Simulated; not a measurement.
# PtGa2, PBE: a self-consistent calculation at fixed positions

Program: an electronic-structure code (development build), plane waves with its own PAW datasets. The cell matches entry 9009033 of the Crystallography Open Database, at 0.985 times its volume per atom.

## Input

Lengths are in Å, energies in eV and positions fractional. Keys for the starting density, mixing and convergence are left out.

```yaml
crystal:
  lattice:
    - [0.0, 2.940587, 2.940587]
    - [2.940587, 0.0, 2.940587]
    - [2.940587, 2.940587, 0.0]
  atoms:
    - { symbol: Pt, position: [0.0, 0.0, 0.0] }
    - { symbol: Ga, position: [0.25, 0.25, 0.25] }
    - { symbol: Ga, position: [0.75, 0.75, 0.75] }
kpoints:
  mp_grid: { grid: [5, 5, 5], shift: [0.0, 0.0, 0.0] }
magnetization:
  spin_polarized: false
scf:
  occupations: { method: fermi_dirac, width: 0.0173 }
  lower_state_search: "off"
hamiltonian:
  pseudopotentials: { kind: paw }
  xc: pbe
basis:
  ecutwfc: 420
```

## Result

- Free energy: -20090.6509 eV per cell, -6696.8836 eV per atom (its zero depends on the PAW datasets)
- Energy extrapolated to zero smearing: -20090.6485 eV per cell
- Valence electrons: 44
- k-points at the start of the run: 10
- Spin: not polarised

Electrons near each atom are the smooth valence density's integral over a sphere (radii in Å: Pt 1.40, Ga 1.40). The spheres may overlap, only waves up to 11 Å⁻¹ are summed, and the values aren't ionic charges.

| Atom | Electrons |
|---|---|
| Pt 1 | 17.49 |
| Ga 2 | 12.27 |
| Ga 3 | 12.27 |

Long-wave Fourier components of the smooth valence density, as its integral over the cell times exp(-iG·r), in electrons:

| h k l | d, Å | Re | Im |
|---|---|---|---|
| 0 0 1 | 3.396 | 12.1 | 0.00 |
| 0 1 0 | 3.396 | 12.1 | 0.00 |
| 1 0 0 | 3.396 | 12.1 | 0.00 |
| 1 1 1 | 3.396 | 12.1 | 0.00 |
| 0 1 1 | 2.941 | -7.24 | 0.00 |
| 1 0 1 | 2.941 | -7.24 | 0.00 |
| 1 1 0 | 2.941 | -7.24 | 0.00 |
| 0 1 -1 | 2.079 | 21.0 | 0.00 |
| 1 0 -1 | 2.079 | 21.0 | 0.00 |
| 1 1 2 | 2.079 | 21.0 | 0.00 |
| 1 2 1 | 2.079 | 21.0 | 0.00 |
| 1 -1 0 | 2.079 | 21.0 | 0.00 |
| 2 1 1 | 2.079 | 21.0 | 0.00 |
| 1 1 -1 | 1.773 | 4.97 | 0.00 |

This state isn't known to be the ground state.
